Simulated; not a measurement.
# I3CsGe, PBE with spin-orbit coupling: a self-consistent calculation at fixed positions

Program: an electronic-structure code (development build), plane waves with its own PAW datasets. The cell is strained, with displaced atoms. It was generated, and needn't be a real material.

## Input

Lengths are in Å, energies in eV and positions fractional. Keys for the starting density, mixing and convergence are left out.

```yaml
crystal:
  lattice:
    - [4.079326, 2.35218, 3.442024]
    - [-4.120384, 2.319881, 3.512577]
    - [-0.048501, -4.682265, 3.484255]
  atoms:
    - { symbol: I, position: [0.500176, 0.986395, 0.510099] }
    - { symbol: I, position: [0.501333, 0.516758, 0.008379] }
    - { symbol: I, position: [0.999445, 0.506702, 0.512717] }
    - { symbol: Cs, position: [0.009499, 0.008832, 0.009076] }
    - { symbol: Ge, position: [0.538926, 0.539384, 0.53411] }
kpoints:
  mp_grid: { grid: [3, 3, 3], shift: [0.5, 0.0, 0.5] }
magnetization:
  noncollinear: true
  spin_orbit: true
scf:
  occupations: { method: fermi_dirac, width: 0.0947 }
hamiltonian:
  pseudopotentials: { kind: paw_fr }
  xc: pbe
basis:
  ecutwfc: 420
```

## Result

- Free energy: -32521.8855 eV per cell, -6504.3771 eV per atom (its zero depends on the PAW datasets)
- Energy extrapolated to zero smearing: -32521.8849 eV per cell
- Valence electrons: 74
- k-points at the start of the run: 14
- Spin: spinor wavefunctions, with every site's spin moment under 0.01 μB

Electrons near each atom are the smooth valence density's integral over a sphere (radii in Å: I 1.40, Cs 1.40, Ge 1.40). The spheres may overlap, only waves up to 11 Å⁻¹ are summed, and the values aren't ionic charges.

| Atom | Electrons |
|---|---|
| I 1 | 15.13 |
| I 2 | 15.13 |
| I 3 | 15.14 |
| Cs 4 | 6.67 |
| Ge 5 | 12.68 |

Long-wave Fourier components of the smooth valence density, as its integral over the cell times exp(-iG·r), in electrons:

| h k l | d, Å | Re | Im |
|---|---|---|---|
| 0 1 0 | 5.883 | -20.1 | 6.05 |
| 1 0 0 | 5.830 | -20.1 | 2.78 |
| 0 0 1 | 5.829 | -20.1 | 3.57 |
| 0 1 1 | 4.238 | 2.14 | -5.36 |
| 1 1 0 | 4.184 | 1.89 | -7.85 |
| 1 0 1 | 4.168 | 2.07 | -4.58 |
| 1 -1 0 | 4.099 | 3.19 | 1.74 |
| 1 0 -1 | 4.077 | 3.18 | -1.18 |
| 0 1 -1 | 4.050 | 3.30 | -1.07 |
| 1 1 1 | 3.479 | 29.8 | 3.06 |
| 1 -1 -1 | 3.379 | 26.9 | 0.80 |
| 1 -1 1 | 3.328 | 26.6 | 0.38 |
| 1 1 -1 | 3.324 | 26.7 | 3.96 |
| 0 2 0 | 2.942 | 40.6 | -5.97 |

This state isn't known to be the ground state.
